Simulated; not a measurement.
# Rh4Sr2, PBEsol with spin-orbit coupling: a self-consistent calculation at fixed positions

Program: an electronic-structure code (development build), plane waves with its own PAW datasets. The cell matches entry 1523824 of the Crystallography Open Database, at 0.984 times its volume per atom.

## Input

Lengths are in Å, energies in eV and positions fractional. Keys for the starting density, mixing and convergence are left out.

```yaml
crystal:
  lattice:
    - [0.0, 3.826527, 3.826527]
    - [3.826527, 0.0, 3.826527]
    - [3.826527, 3.826527, 0.0]
  atoms:
    - { symbol: Rh, position: [0.625, 0.625, 0.625] }
    - { symbol: Rh, position: [0.125, 0.625, 0.625] }
    - { symbol: Rh, position: [0.625, 0.625, 0.125] }
    - { symbol: Rh, position: [0.625, 0.125, 0.625] }
    - { symbol: Sr, position: [0.0, 0.0, 0.0] }
    - { symbol: Sr, position: [0.25, 0.25, 0.25] }
kpoints:
  mp_grid: { grid: [4, 4, 4], shift: [0.0, 0.0, 0.0] }
magnetization:
  noncollinear: true
  spin_orbit: true
scf:
  occupations: { method: fermi_dirac }
hamiltonian:
  pseudopotentials: { kind: paw_fr }
  xc: pbesol
basis:
  ecutwfc: 420
```

## Result

- Free energy: -32348.9278 eV per cell, -5391.4880 eV per atom (its zero depends on the PAW datasets)
- Energy extrapolated to zero smearing: -32348.8073 eV per cell
- Valence electrons: 88
- k-points at the start of the run: 8
- Spin: spinor wavefunctions, with every site's spin moment under 0.01 μB

Electrons near each atom are the smooth valence density's integral over a sphere (radii in Å: Rh 1.40, Sr 1.40). The spheres may overlap, only waves up to 11 Å⁻¹ are summed, and the values aren't ionic charges.

| Atom | Electrons |
|---|---|
| Rh 1 | 16.27 |
| Rh 2 | 16.27 |
| Rh 3 | 16.27 |
| Rh 4 | 16.27 |
| Sr 5 | 8.23 |
| Sr 6 | 8.23 |

Long-wave Fourier components of the smooth valence density, as its integral over the cell times exp(-iG·r), in electrons:

| h k l | d, Å | Re | Im |
|---|---|---|---|
| 0 0 1 | 4.418 | -12.5 | 12.5 |
| 0 1 0 | 4.418 | -12.5 | 12.5 |
| 1 0 0 | 4.418 | -12.5 | 12.5 |
| 1 1 1 | 4.418 | -12.5 | -12.5 |
| 0 1 -1 | 2.706 | 7.92 | 0.00 |
| 1 0 -1 | 2.706 | 7.92 | 0.00 |
| 1 1 2 | 2.706 | 7.92 | 0.00 |
| 1 2 1 | 2.706 | 7.92 | 0.00 |
| 1 -1 0 | 2.706 | 7.92 | 0.00 |
| 2 1 1 | 2.706 | 7.92 | 0.00 |
| 0 1 2 | 2.308 | 14.7 | 14.7 |
| 0 2 1 | 2.308 | 14.7 | 14.7 |
| 1 0 2 | 2.308 | 14.7 | 14.7 |
| 1 1 -1 | 2.308 | 14.7 | -14.7 |

This state isn't known to be the ground state.
